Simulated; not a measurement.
# SnHfPd2, PBE: a self-consistent calculation at fixed positions

Program: an electronic-structure code (development build), plane waves with its own PAW datasets. The cell is a known structure type with other elements put in, then strained and with its atoms displaced. It was generated, and needn't be a real material.

## Input

Lengths are in Å, energies in eV and positions fractional. Keys for the starting density, mixing and convergence are left out.

```yaml
crystal:
  lattice:
    - [0.004099, 3.258818, 3.310977]
    - [3.31885, 0.089321, 3.225755]
    - [3.391077, 3.245823, 0.017094]
  atoms:
    - { symbol: Sn, position: [0.511611, 0.501751, 0.494323] }
    - { symbol: Hf, position: [0.033179, 0.996528, 0.012556] }
    - { symbol: Pd, position: [0.248032, 0.279388, 0.228052] }
    - { symbol: Pd, position: [0.742058, 0.750265, 0.716736] }
kpoints:
  mp_grid: { grid: [5, 5, 5], shift: [0.0, 0.0, 0.5] }
magnetization:
  spin_polarized: false
scf:
  occupations: { method: fermi_dirac }
  lower_state_search: "off"
hamiltonian:
  pseudopotentials: { kind: paw }
  xc: pbe
basis:
  ecutwfc: 420
```

## Result

- Free energy: -35693.7652 eV per cell, -8923.4413 eV per atom (its zero depends on the PAW datasets)
- Energy extrapolated to zero smearing: -35693.7393 eV per cell
- Valence electrons: 76
- k-points at the start of the run: 63
- Spin: not polarised

Electrons near each atom are the smooth valence density's integral over a sphere (radii in Å: Sn 1.40, Hf 1.40, Pd 1.40). The spheres may overlap, only waves up to 11 Å⁻¹ are summed, and the values aren't ionic charges.

| Atom | Electrons |
|---|---|
| Sn 1 | 12.42 |
| Hf 2 | 24.00 |
| Pd 3 | 17.49 |
| Pd 4 | 17.51 |

Long-wave Fourier components of the smooth valence density, as the integral over the cell of the density times exp(-iG·r), in electrons:

| h k l | d, Å | Re | Im |
|---|---|---|---|
| 1 1 1 | 3.822 | 13.4 | -4.33 |
| 1 0 0 | 3.814 | 9.18 | -3.43 |
| 0 0 1 | 3.791 | 9.06 | -2.09 |
| 0 1 0 | 3.683 | 7.52 | 0.77 |
| 0 1 1 | 3.352 | 2.44 | -2.87 |
| 1 1 0 | 3.258 | 2.00 | -2.61 |
| 1 0 1 | 3.206 | 1.93 | -10.5 |
| 1 0 -1 | 2.361 | 38.9 | -5.17 |
| 1 1 2 | 2.345 | 37.1 | 0.17 |
| 2 1 1 | 2.322 | 36.5 | -4.67 |
| 1 2 1 | 2.312 | 37.4 | -3.45 |
| 1 -1 0 | 2.290 | 37.3 | -1.35 |
| 0 1 -1 | 2.249 | 36.4 | -3.49 |
| 0 1 2 | 2.027 | 9.29 | -1.38 |

This state isn't known to be the ground state.
